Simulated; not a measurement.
# RbF3Fe, RPBE +U with spin-orbit coupling: a self-consistent calculation at fixed positions

Program: an electronic-structure code (development build), plane waves with its own PAW datasets. The cell is a known structure type with other elements put in, at an estimated volume. It was generated, and needn't be a real material.

## Input

Lengths are in Å, energies in eV and positions fractional. Keys for the starting density, mixing and convergence are left out.

```yaml
crystal:
  lattice:
    - [4.120294, 0.0, 0.0]
    - [0.0, 4.120294, 0.0]
    - [0.0, 0.0, 4.120294]
  atoms:
    - { symbol: Rb, position: [0.0, 0.0, 0.0] }
    - { symbol: F, position: [0.5, 0.5, 0.0] }
    - { symbol: F, position: [0.0, 0.5, 0.5] }
    - { symbol: F, position: [0.5, 0.0, 0.5] }
    - { symbol: Fe, position: [0.5, 0.5, 0.5], spin: 4, spin_axis: [0.82029, -0.53312, -0.20712] }
kpoints:
  mp_grid: { grid: [5, 5, 5], shift: [0.0, 0.0, 0.0] }
magnetization:
  noncollinear: true
  spin_orbit: true
scf:
  occupations: { method: fermi_dirac, width: 0.1072 }
hamiltonian:
  pseudopotentials: { kind: paw_fr }
  xc: rpbe
  hubbard:
    projectors: all-electron-ortho-atomic
    sites: [{ species: Fe, l: d, u_eff: 2.62 }]
basis:
  ecutwfc: 420
```

## Result

- Free energy: -10193.8093 eV per cell, -2038.7619 eV per atom (its zero depends on the PAW datasets)
- Energy extrapolated to zero smearing: -10193.8093 eV per cell
- Valence electrons: 46
- k-points at the start of the run: 63
- Spin: spinor wavefunctions
- Total spin moment of the cell: about (2.8, -2.9, -0.2) μB

Electrons near each atom are the smooth valence density's integral over a sphere (radii in Å: Rb 1.40, F 0.96, Fe 1.40). The spheres may overlap, only waves up to 11 Å⁻¹ are summed, and the values aren't ionic charges. The spin moments are the program's own, under a smooth weight round each atom that overlaps its neighbours', so an atom can show some of a neighbour's spin and they needn't add up to the total.

| Atom | Electrons | Spin moment (x, y, z), μB |
|---|---|---|
| Rb 1 | 7.52 | 0.00, 0.00, 0.00 |
| F 2 | 6.75 | 0.18, -0.18, -0.01 |
| F 3 | 6.75 | 0.20, -0.21, -0.01 |
| F 4 | 6.75 | 0.20, -0.20, -0.01 |
| Fe 5 | 15.42 | 2.48, -2.52, -0.14 |

Eigenvalues of the Hubbard occupation matrices (spin and orbital together):

- Fe 5 3d: 0.03 0.04 0.08 0.09 0.99 0.99 1.00 1.00 1.00 1.00

Long-wave Fourier components of the smooth valence density, as its integral over the cell times exp(-iG·r), in electrons:

| h k l | d, Å | Re | Im |
|---|---|---|---|
| 0 0 1 | 4.120 | -13.4 | 0.00 |
| 0 1 0 | 4.120 | -13.4 | 0.00 |
| 1 0 0 | 4.120 | -13.4 | 0.00 |
| 0 1 1 | 2.913 | 9.69 | 0.00 |
| 0 1 -1 | 2.913 | 9.69 | 0.00 |
| 1 0 1 | 2.913 | 9.69 | 0.00 |
| 1 0 -1 | 2.913 | 9.69 | 0.00 |
| 1 1 0 | 2.913 | 9.63 | 0.00 |
| 1 -1 0 | 2.913 | 9.83 | 0.00 |
| 1 1 1 | 2.379 | 7.33 | 0.00 |
| 1 1 -1 | 2.379 | 7.33 | 0.00 |
| 1 -1 1 | 2.379 | 7.20 | 0.00 |
| 1 -1 -1 | 2.379 | 7.20 | 0.00 |
| 0 0 2 | 2.060 | 23.0 | 0.00 |

This state isn't known to be the ground state.
